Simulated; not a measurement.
# Ni6N8, r2SCAN: a self-consistent calculation at fixed positions

Program: an electronic-structure code (development build), plane waves with its own PAW datasets. The cell is a known structure type with other elements put in, then strained and with its atoms displaced. It was generated, and needn't be a real material.

## Input

Lengths are in Å, energies in eV and positions fractional. Keys for the starting density, mixing and convergence are left out.

```yaml
crystal:
  lattice:
    - [-0.005916, 3.606605, 3.604622]
    - [3.595624, -0.001708, 3.600414]
    - [3.589393, 3.596166, 0.004523]
  atoms:
    - { symbol: Ni, position: [0.656349, 0.61653, 0.622716] }
    - { symbol: Ni, position: [0.110235, 0.660132, 0.628995] }
    - { symbol: Ni, position: [0.606147, 0.625792, 0.130631] }
    - { symbol: Ni, position: [0.622736, 0.09211, 0.627603] }
    - { symbol: "N", position: [0.375075, 0.375079, 0.375971] }
    - { symbol: "N", position: [0.383769, 0.889608, 0.844215] }
    - { symbol: "N", position: [0.348748, 0.367543, 0.866599] }
    - { symbol: "N", position: [0.876881, 0.367981, 0.864574] }
    - { symbol: "N", position: [0.889126, 0.375638, 0.376211] }
    - { symbol: "N", position: [0.890233, 0.808494, 0.887646] }
    - { symbol: "N", position: [0.412201, 0.847083, 0.354382] }
    - { symbol: "N", position: [0.868855, 0.858167, 0.411018] }
    - { symbol: Ni, position: [0.01856, 0.98838, 0.005509] }
    - { symbol: Ni, position: [0.257759, 0.250286, 0.242319] }
kpoints:
  mp_grid: { grid: [4, 4, 4], shift: [0.0, 0.0, 0.0] }
magnetization:
  spin_polarized: false
scf:
  occupations: { method: fermi_dirac }
  lower_state_search: "off"
hamiltonian:
  pseudopotentials: { kind: paw }
  xc: r2scan
basis:
  ecutwfc: 500
```

## Result

- Free energy: -38126.9835 eV per cell, -2723.3560 eV per atom (its zero depends on the PAW datasets)
- Energy extrapolated to zero smearing: -38126.9021 eV per cell
- Valence electrons: 148
- k-points at the start of the run: 36
- Spin: not polarised

Electrons near each atom are the smooth valence density's integral over a sphere (radii in Å: Ni 1.38, N 1.02). The spheres may overlap, only waves up to 11 Å⁻¹ are summed, and the values aren't ionic charges.

| Atom | Electrons |
|---|---|
| Ni 1 | 20.96 |
| Ni 2 | 21.51 |
| Ni 3 | 21.01 |
| Ni 4 | 20.95 |
| N 5 | 5.56 |
| N 6 | 5.88 |
| N 7 | 5.47 |
| N 8 | 5.53 |
| N 9 | 5.51 |
| N 10 | 5.81 |
| N 11 | 5.58 |
| N 12 | 5.89 |
| Ni 13 | 20.98 |
| Ni 14 | 21.59 |

Long-wave Fourier components of the smooth valence density, as its integral over the cell times exp(-iG·r), in electrons:

| h k l | d, Å | Re | Im |
|---|---|---|---|
| 1 0 0 | 4.164 | -5.05 | 6.01 |
| 0 1 0 | 4.158 | -4.02 | 12.6 |
| 1 1 1 | 4.155 | -4.24 | -11.4 |
| 0 0 1 | 4.148 | -6.62 | 6.70 |
| 1 0 1 | 3.602 | -3.85 | -1.92 |
| 1 1 0 | 3.600 | -5.30 | -0.39 |
| 0 1 1 | 3.595 | -4.79 | 0.10 |
| 2 1 1 | 2.550 | 24.4 | 7.86 |
| 1 -1 0 | 2.549 | 24.7 | -5.70 |
| 1 2 1 | 2.544 | 25.3 | -10.1 |
| 1 0 -1 | 2.544 | 24.5 | -9.24 |
| 0 1 -1 | 2.543 | 24.3 | -4.78 |
| 1 1 2 | 2.541 | 24.3 | 1.17 |
| 2 0 1 | 2.175 | 28.2 | 18.7 |

This state isn't known to be the ground state.
